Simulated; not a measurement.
# F3CsMn, revPBE0: a self-consistent calculation at fixed positions

Program: an electronic-structure code (development build), plane waves with its own PAW datasets. The cell is a known structure type with other elements put in, at an estimated volume. It was generated, and needn't be a real material.

## Input

Lengths are in Å, energies in eV and positions fractional. Keys for the starting density, mixing and convergence are left out.

```yaml
crystal:
  lattice:
    - [4.26785, 0.0, 0.0]
    - [0.0, 4.26785, 0.0]
    - [0.0, 0.0, 4.26785]
  atoms:
    - { symbol: F, position: [0.5, 0.0, 0.0] }
    - { symbol: F, position: [0.0, 0.5, 0.0] }
    - { symbol: F, position: [0.0, 0.0, 0.5] }
    - { symbol: Cs, position: [0.5, 0.5, 0.5] }
    - { symbol: Mn, position: [0.0, 0.0, 0.0] }
kpoints:
  mp_grid: { grid: [3, 3, 3], shift: [0, 0, 0] }
magnetization:
  spin_polarized: false
scf:
  occupations: { method: fermi_dirac, width: 0.0506 }
hamiltonian:
  pseudopotentials: { kind: paw }
  xc: revpbe0
basis:
  ecutwfc: 420
```

## Result

The hybrid ran on the mesh above. Its free energy and density were then corrected to a 4×4×4 mesh, by adding the change that a revPBE run showed between the two meshes.

- Free energy: -12008.9421 eV per cell, -2401.7884 eV per atom (its zero depends on the PAW datasets)
- Valence electrons: 45
- k-points at the start of the run: 4
- Spin: not polarised

Electrons near each atom are the smooth valence density's integral over a sphere (radii in Å: F 0.96, Cs 1.40, Mn 1.40). The spheres may overlap, only waves up to 11 Å⁻¹ are summed, and the values aren't ionic charges.

| Atom | Electrons |
|---|---|
| F 1 | 6.73 |
| F 2 | 6.73 |
| F 3 | 6.73 |
| Cs 4 | 6.74 |
| Mn 5 | 14.09 |

Long-wave Fourier components of the smooth valence density, as its integral over the cell times exp(-iG·r), in electrons:

| h k l | d, Å | Re | Im |
|---|---|---|---|
| 0 0 1 | 4.268 | 13.3 | 0.00 |
| 0 1 0 | 4.268 | 13.3 | 0.00 |
| 1 0 0 | 4.268 | 13.3 | 0.00 |
| 0 1 1 | 3.018 | 7.82 | 0.00 |
| 0 1 -1 | 3.018 | 7.82 | 0.00 |
| 1 0 1 | 3.018 | 7.82 | 0.00 |
| 1 0 -1 | 3.018 | 7.82 | 0.00 |
| 1 1 0 | 3.018 | 7.82 | 0.00 |
| 1 -1 0 | 3.018 | 7.82 | 0.00 |
| 1 1 1 | 2.464 | -7.29 | 0.00 |
| 1 1 -1 | 2.464 | -7.29 | 0.00 |
| 1 -1 1 | 2.464 | -7.29 | 0.00 |
| 1 -1 -1 | 2.464 | -7.29 | 0.00 |
| 0 0 2 | 2.134 | 21.8 | 0.00 |

This state isn't known to be the ground state.
